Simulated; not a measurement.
# La4Os8, a composed functional: a self-consistent calculation at fixed positions

Program: an electronic-structure code (development build), plane waves with its own PAW datasets. The cell is a slab in vacuum. It was generated, and needn't be a real material.

## Input

Lengths are in Å, energies in eV and positions fractional. Keys for the starting density, mixing and convergence are left out.

```yaml
crystal:
  lattice:
    - [5.695208, 0.0, 0.0]
    - [2.967748, -4.863007, 0.0]
    - [0.0, 0.0, 24.60742775]
  atoms:
    - { symbol: La, position: [0.095955, 0.038796, 0.34542416] }
    - { symbol: La, position: [0.38446, 0.43058, 0.5396036] }
    - { symbol: La, position: [0.387375, 0.358162, 0.40188592] }
    - { symbol: La, position: [0.77214, 0.732309, 0.59360136] }
    - { symbol: Os, position: [0.901908, 0.912901, 0.48383835] }
    - { symbol: Os, position: [0.197354, 0.316985, 0.6477224] }
    - { symbol: Os, position: [0.774952, 0.692771, 0.3825129] }
    - { symbol: Os, position: [0.015423, 0.12009, 0.56735408] }
    - { symbol: Os, position: [0.366923, 0.990077, 0.46869528] }
    - { symbol: Os, position: [0.744505, 0.287259, 0.65457584] }
    - { symbol: Os, position: [0.84413, 0.48083, 0.47405938] }
    - { symbol: Os, position: [0.223566, 0.793325, 0.64621533] }
kpoints:
  mp_grid: { grid: [4, 4, 1], shift: [0.5, 0.5, 0.0] }
magnetization:
  spin_polarized: false
scf:
  occupations: { method: fermi_dirac }
  lower_state_search: "off"
hamiltonian:
  pseudopotentials: { kind: paw }
  xc: { exchange: { rpbe: 0.55, pbe: 0.45 }, correlation: lyp }
efield:
  axis: 3
  dipole_correction: true
  amplitude: -0.073
basis:
  ecutwfc: 420
```

## Result

- Free energy: -116018.1329 eV per cell, -9668.1777 eV per atom (its zero depends on the PAW datasets)
- Energy extrapolated to zero smearing: -116017.8438 eV per cell
- Valence electrons: 172
- k-points at the start of the run: 8
- Spin: not polarised

Electrons near each atom are the smooth valence density's integral over a sphere (radii in Å: La 1.40, Os 1.40). The spheres may overlap, only waves up to 11 Å⁻¹ are summed, and the values aren't ionic charges.

| Atom | Electrons |
|---|---|
| La 1 | 8.18 |
| La 2 | 8.40 |
| La 3 | 8.40 |
| La 4 | 8.47 |
| Os 5 | 14.78 |
| Os 6 | 14.75 |
| Os 7 | 14.69 |
| Os 8 | 14.95 |
| Os 9 | 14.76 |
| Os 10 | 14.70 |
| Os 11 | 14.82 |
| Os 12 | 14.73 |

Long-wave Fourier components of the smooth valence density, as its integral over the cell times exp(-iG·r), in electrons:

| h k l | d, Å | Re | Im |
|---|---|---|---|
| 0 0 1 | 24.607 | -136 | 20.5 |
| 0 0 2 | 12.304 | 54.3 | -21.4 |
| 0 0 3 | 8.203 | 13.5 | 1.05 |
| 0 0 4 | 6.152 | -29.7 | 23.0 |
| 1 1 0 | 4.967 | -0.56 | -15.8 |
| 0 0 5 | 4.921 | 2.47 | -31.5 |
| 1 1 1 | 4.869 | 3.72 | 29.1 |
| 1 1 -1 | 4.869 | 3.95 | -5.05 |
| 0 1 0 | 4.863 | 5.91 | -5.60 |
| 1 0 0 | 4.861 | 25.5 | 1.76 |
| 0 1 1 | 4.771 | 7.67 | -1.33 |
| 0 1 -1 | 4.771 | -20.5 | 5.71 |
| 1 0 1 | 4.769 | -9.88 | 1.31 |
| 1 0 -1 | 4.769 | -29.9 | -9.80 |

This state isn't known to be the ground state.
